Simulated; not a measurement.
# TeNi3O6, PBE: a self-consistent calculation at fixed positions

Program: an electronic-structure code (development build), plane waves with its own PAW datasets. The cell is strained, with displaced atoms. It was generated, and needn't be a real material.

## Input

Lengths are in Å, energies in eV and positions fractional. Keys for the starting density, mixing and convergence are left out.

```yaml
crystal:
  lattice:
    - [2.624507, 4.517755, 0.018216]
    - [-2.68722, 4.553962, -0.105644]
    - [-2.555056, 1.484712, 4.565704]
  atoms:
    - { symbol: Te, position: [0.730668, 0.581055, 0.121584] }
    - { symbol: Ni, position: [0.479268, 0.005035, 0.506222] }
    - { symbol: Ni, position: [0.222106, 0.559142, 0.670694] }
    - { symbol: Ni, position: [0.037172, 0.944521, 0.066656] }
    - { symbol: O, position: [0.880621, 0.488236, 0.846524] }
    - { symbol: O, position: [0.624092, 0.073357, 0.829836] }
    - { symbol: O, position: [0.328252, 0.778049, 0.821757] }
    - { symbol: O, position: [0.430946, 0.756854, 0.363714] }
    - { symbol: O, position: [0.784564, 0.107388, 0.327137] }
    - { symbol: O, position: [0.088692, 0.453822, 0.373087] }
kpoints:
  mp_grid: { grid: [4, 5, 4], shift: [0.0, 0.0, 0.5] }
magnetization:
  spin_polarized: true
scf:
  occupations: { method: fermi_dirac }
hamiltonian:
  pseudopotentials: { kind: paw }
  xc: pbe
basis:
  ecutwfc: 420
```

## Result

- Free energy: -27895.5762 eV per cell, -2789.5576 eV per atom (its zero depends on the PAW datasets)
- Energy extrapolated to zero smearing: -27895.5586 eV per cell
- Valence electrons: 106
- k-points at the start of the run: 40
- Spin: collinear
- Total spin moment of the cell: about 2.0 μB

Electrons near each atom are the smooth valence density's integral over a sphere (radii in Å: Te 1.40, Ni 1.38, O 0.95). The spheres may overlap, only waves up to 11 Å⁻¹ are summed, and the values aren't ionic charges. The spin moments are the program's own, from other spheres that don't overlap.

| Atom | Electrons | Spin moment, μB |
|---|---|---|
| Te 1 | 14.76 | 0.00 |
| Ni 2 | 17.84 | -1.36 |
| Ni 3 | 17.40 | 1.46 |
| Ni 4 | 17.39 | 1.45 |
| O 5 | 5.75 | 0.06 |
| O 6 | 5.61 | 0.09 |
| O 7 | 5.67 | 0.07 |
| O 8 | 5.63 | 0.06 |
| O 9 | 5.61 | 0.07 |
| O 10 | 5.70 | 0.03 |

Long-wave Fourier components of the smooth valence density, as its integral over the cell times exp(-iG·r), in electrons:

| h k l | d, Å | Re | Im |
|---|---|---|---|
| 0 0 1 | 4.638 | -1.82 | 0.96 |
| 1 0 0 | 4.369 | -0.60 | -6.25 |
| 1 1 0 | 4.336 | -1.50 | 2.19 |
| 0 1 1 | 4.309 | -2.64 | -3.58 |
| 0 1 0 | 3.933 | 5.14 | 18.2 |
| 1 1 1 | 3.767 | 6.05 | -14.9 |
| 1 0 -1 | 3.758 | 6.60 | 22.1 |
| 1 0 1 | 2.807 | 36.7 | 8.20 |
| 1 1 -1 | 2.785 | 34.9 | -6.53 |
| 0 1 2 | 2.711 | 33.3 | 5.63 |
| 1 -1 -1 | 2.653 | 36.3 | -2.35 |
| 1 2 1 | 2.642 | 34.4 | -0.90 |
| 2 1 0 | 2.612 | 32.2 | -0.96 |
| 0 1 -1 | 2.437 | 0.97 | 13.9 |

This state isn't known to be the ground state.
